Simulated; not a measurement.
# LiBC4N4, PBE: a self-consistent calculation at fixed positions

Program: an electronic-structure code (development build), plane waves with its own PAW datasets. The cell matches entry 4308584 of the Crystallography Open Database, at 0.982 times its volume per atom.

## Input

Lengths are in Å, energies in eV and positions fractional. Keys for the starting density, mixing and convergence are left out.

```yaml
crystal:
  lattice:
    - [5.448977, 0.0, 0.0]
    - [0.0, 5.448977, 0.0]
    - [0.0, 0.0, 5.448977]
  atoms:
    - { symbol: Li, position: [0.5, 0.5, 0.5] }
    - { symbol: B, position: [0.0, 0.0, 0.0] }
    - { symbol: C, position: [0.83314, 0.16686, 0.16686] }
    - { symbol: C, position: [0.16686, 0.16686, 0.83314] }
    - { symbol: C, position: [0.16686, 0.83314, 0.16686] }
    - { symbol: C, position: [0.83314, 0.83314, 0.83314] }
    - { symbol: "N", position: [0.7129, 0.2871, 0.2871] }
    - { symbol: "N", position: [0.2871, 0.2871, 0.7129] }
    - { symbol: "N", position: [0.2871, 0.7129, 0.2871] }
    - { symbol: "N", position: [0.7129, 0.7129, 0.7129] }
kpoints:
  mp_grid: { grid: [4, 4, 4], shift: [0.0, 0.0, 0.0] }
magnetization:
  spin_polarized: false
scf:
  occupations: { method: fermi_dirac }
  lower_state_search: "off"
hamiltonian:
  pseudopotentials: { kind: paw }
  xc: pbe
basis:
  ecutwfc: 420
```

## Result

- Free energy: -2900.3907 eV per cell, -290.0391 eV per atom (its zero depends on the PAW datasets)
- Energy extrapolated to zero smearing: -2900.3907 eV per cell
- Valence electrons: 42
- k-points at the start of the run: 10
- Spin: not polarised

Electrons near each atom are the smooth valence density's integral over a sphere (radii in Å: Li 1.40, B 1.15, C 1.06, N 1.02). The spheres may overlap, only waves up to 11 Å⁻¹ are summed, and the values aren't ionic charges.

| Atom | Electrons |
|---|---|
| Li 1 | 3.40 |
| B 2 | 4.03 |
| C 3 | 4.85 |
| C 4 | 4.85 |
| C 5 | 4.85 |
| C 6 | 4.85 |
| N 7 | 5.35 |
| N 8 | 5.35 |
| N 9 | 5.35 |
| N 10 | 5.35 |

Long-wave Fourier components of the smooth valence density, as its integral over the cell times exp(-iG·r), in electrons:

| h k l | d, Å | Re | Im |
|---|---|---|---|
| 0 0 1 | 5.449 | 2.23 | 0.00 |
| 0 1 0 | 5.449 | 2.23 | 0.00 |
| 1 0 0 | 5.449 | 2.23 | 0.00 |
| 0 1 1 | 3.853 | 7.56 | 0.00 |
| 0 1 -1 | 3.853 | 7.56 | 0.00 |
| 1 0 1 | 3.853 | 7.56 | 0.00 |
| 1 0 -1 | 3.853 | 7.56 | 0.00 |
| 1 1 0 | 3.853 | 7.56 | 0.00 |
| 1 -1 0 | 3.853 | 7.56 | 0.00 |
| 1 1 1 | 3.146 | 0.58 | -19.1 |
| 1 1 -1 | 3.146 | 0.58 | 19.1 |
| 1 -1 1 | 3.146 | 0.58 | 19.1 |
| 1 -1 -1 | 3.146 | 0.58 | -19.1 |
| 0 0 2 | 2.724 | -12.0 | 0.00 |

This state isn't known to be the ground state.
